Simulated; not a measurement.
# MgAu, PBE: a self-consistent calculation at fixed positions

Program: an electronic-structure code (development build), plane waves with its own PAW datasets. The cell is a known structure type with other elements put in, then strained and with its atoms displaced. It was generated, and needn't be a real material.

## Input

Lengths are in Å, energies in eV and positions fractional. Keys for the starting density, mixing and convergence are left out.

```yaml
crystal:
  lattice:
    - [3.432934, -0.043968, 5.0e-05]
    - [-0.043968, 3.274757, -0.073968]
    - [5.0e-05, -0.073968, 3.414312]
  atoms:
    - { symbol: Mg, position: [0.914562, 0.981064, 0.071057] }
    - { symbol: Au, position: [0.519598, 0.522657, 0.497954] }
kpoints:
  mp_grid: { grid: [5, 6, 5], shift: [0.0, 0.0, 0.5] }
magnetization:
  spin_polarized: false
scf:
  occupations: { method: fermi_dirac }
  lower_state_search: "off"
hamiltonian:
  pseudopotentials: { kind: paw }
  xc: pbe
basis:
  ecutwfc: 420
```

## Result

- Free energy: -15074.0513 eV per cell, -7537.0256 eV per atom (its zero depends on the PAW datasets)
- Energy extrapolated to zero smearing: -15074.0432 eV per cell
- Valence electrons: 29
- k-points at the start of the run: 76
- Spin: not polarised

Electrons near each atom are the smooth valence density's integral over a sphere (radii in Å: Mg 1.40, Au 1.40). The spheres may overlap, only waves up to 11 Å⁻¹ are summed, and the values aren't ionic charges.

| Atom | Electrons |
|---|---|
| Mg 1 | 9.07 |
| Au 2 | 17.87 |

Long-wave Fourier components of the smooth valence density, as its integral over the cell times exp(-iG·r), in electrons:

| h k l | d, Å | Re | Im |
|---|---|---|---|
| 1 0 0 | 3.432 | -6.51 | 5.51 |
| 0 0 1 | 3.412 | -6.26 | -3.44 |
| 0 1 0 | 3.272 | -5.18 | 2.69 |
| 1 0 -1 | 2.421 | 12.7 | 4.03 |
| 1 0 1 | 2.419 | 15.6 | -0.45 |
| 0 1 -1 | 2.415 | 14.5 | 1.98 |
| 1 -1 0 | 2.400 | 15.0 | 2.75 |
| 1 1 0 | 2.338 | 13.5 | 1.48 |
| 0 1 1 | 2.311 | 14.6 | -3.13 |
| 1 -1 1 | 1.993 | -1.22 | -0.39 |
| 1 1 -1 | 1.958 | -3.93 | 6.94 |
| 1 -1 -1 | 1.934 | -2.96 | 4.25 |
| 1 1 1 | 1.900 | -0.76 | 2.76 |
| 2 0 0 | 1.716 | 7.53 | 3.26 |

This state isn't known to be the ground state.
